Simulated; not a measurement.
# S2C5H10, r2SCAN: a self-consistent calculation at fixed positions

Program: an electronic-structure code (development build), plane waves with its own PAW datasets. The system is an isolated atom, molecule or cluster in a periodic box.

## Input

Lengths are in Å, energies in eV and positions fractional. Keys for the starting density, mixing and convergence are left out.

```yaml
crystal:
  lattice:
    - [12.059201, 0.0, 0.0]
    - [0.0, 13.096713, 0.0]
    - [0.0, 0.0, 13.274373]
  atoms:
    - { symbol: S, position: [0.577326973, 0.438883887, 0.450034663] }
    - { symbol: C, position: [0.469577844, 0.382995169, 0.372829159] }
    - { symbol: C, position: [0.498521972, 0.552529395, 0.486453687] }
    - { symbol: C, position: [0.39921451, 0.524663524, 0.553878986] }
    - { symbol: C, position: [0.57362857, 0.628842695, 0.538592683] }
    - { symbol: C, position: [0.622059395, 0.617935991, 0.625839622] }
    - { symbol: S, position: [0.606973298, 0.502165288, 0.702920595] }
    - { symbol: H, position: [0.480606131, 0.404569739, 0.297079405] }
    - { symbol: H, position: [0.47542965, 0.301109371, 0.379878952] }
    - { symbol: H, position: [0.387741456, 0.405864744, 0.397149932] }
    - { symbol: H, position: [0.464878274, 0.586335425, 0.418653252] }
    - { symbol: H, position: [0.327015274, 0.513074141, 0.506796926] }
    - { symbol: H, position: [0.414005495, 0.456383578, 0.592400828] }
    - { symbol: H, position: [0.384277622, 0.585430376, 0.605934608] }
    - { symbol: H, position: [0.588512732, 0.698890629, 0.498845856] }
    - { symbol: H, position: [0.67098734, 0.677031445, 0.651654356] }
    - { symbol: H, position: [0.672984726, 0.442636525, 0.647093844] }
kpoints:
  mp_grid: { grid: [1, 1, 1], shift: [0.0, 0.0, 0.0] }
magnetization:
  spin_polarized: false
scf:
  occupations: { method: gaussian, width: 0.0119 }
  lower_state_search: "off"
hamiltonian:
  pseudopotentials: { kind: paw }
  xc: r2scan
basis:
  ecutwfc: 500
```

## Result

- Free energy: -3229.5601 eV per cell, -189.9741 eV per atom (its zero depends on the PAW datasets)
- Energy extrapolated to zero smearing: -3229.5601 eV per cell
- Valence electrons: 42
- k-points at the start of the run: 1
- Spin: not polarised

Electrons near each atom are the smooth valence density's integral over a sphere (radii in Å: S 1.32, C 1.06, H 0.66). The spheres may overlap, only waves up to 11 Å⁻¹ are summed, and the values aren't ionic charges.

| Atom | Electrons |
|---|---|
| S 1 | 5.69 |
| C 2 | 4.58 |
| C 3 | 4.55 |
| C 4 | 4.72 |
| C 5 | 4.70 |
| C 6 | 4.59 |
| S 7 | 5.64 |
| H 8 | 0.93 |
| H 9 | 0.89 |
| H 10 | 0.89 |
| H 11 | 0.90 |
| H 12 | 0.90 |
| H 13 | 0.94 |
| H 14 | 0.91 |
| H 15 | 0.90 |
| H 16 | 0.95 |
| H 17 | 0.76 |

Long-wave Fourier components of the smooth valence density, as its integral over the cell times exp(-iG·r), in electrons:

| h k l | d, Å | Re | Im |
|---|---|---|---|
| 0 0 1 | 13.274 | -31.2 | 5.75 |
| 0 1 0 | 13.097 | -34.3 | 2.82 |
| 1 0 0 | 12.059 | -33.8 | 6.77 |
| 0 1 1 | 9.323 | 18.4 | -8.63 |
| 0 1 -1 | 9.323 | 32.1 | 2.47 |
| 1 0 1 | 8.926 | 19.7 | -5.84 |
| 1 0 -1 | 8.926 | 31.2 | -0.55 |
| 1 1 0 | 8.871 | 24.3 | -6.36 |
| 1 -1 0 | 8.871 | 30.8 | -3.33 |
| 1 1 1 | 7.376 | -8.35 | 5.48 |
| 1 1 -1 | 7.376 | -28.3 | 2.20 |
| 1 -1 1 | 7.376 | -24.0 | 3.89 |
| 1 -1 -1 | 7.376 | -21.7 | -4.65 |
| 0 0 2 | 6.637 | 11.1 | -3.55 |

This state isn't known to be the ground state.
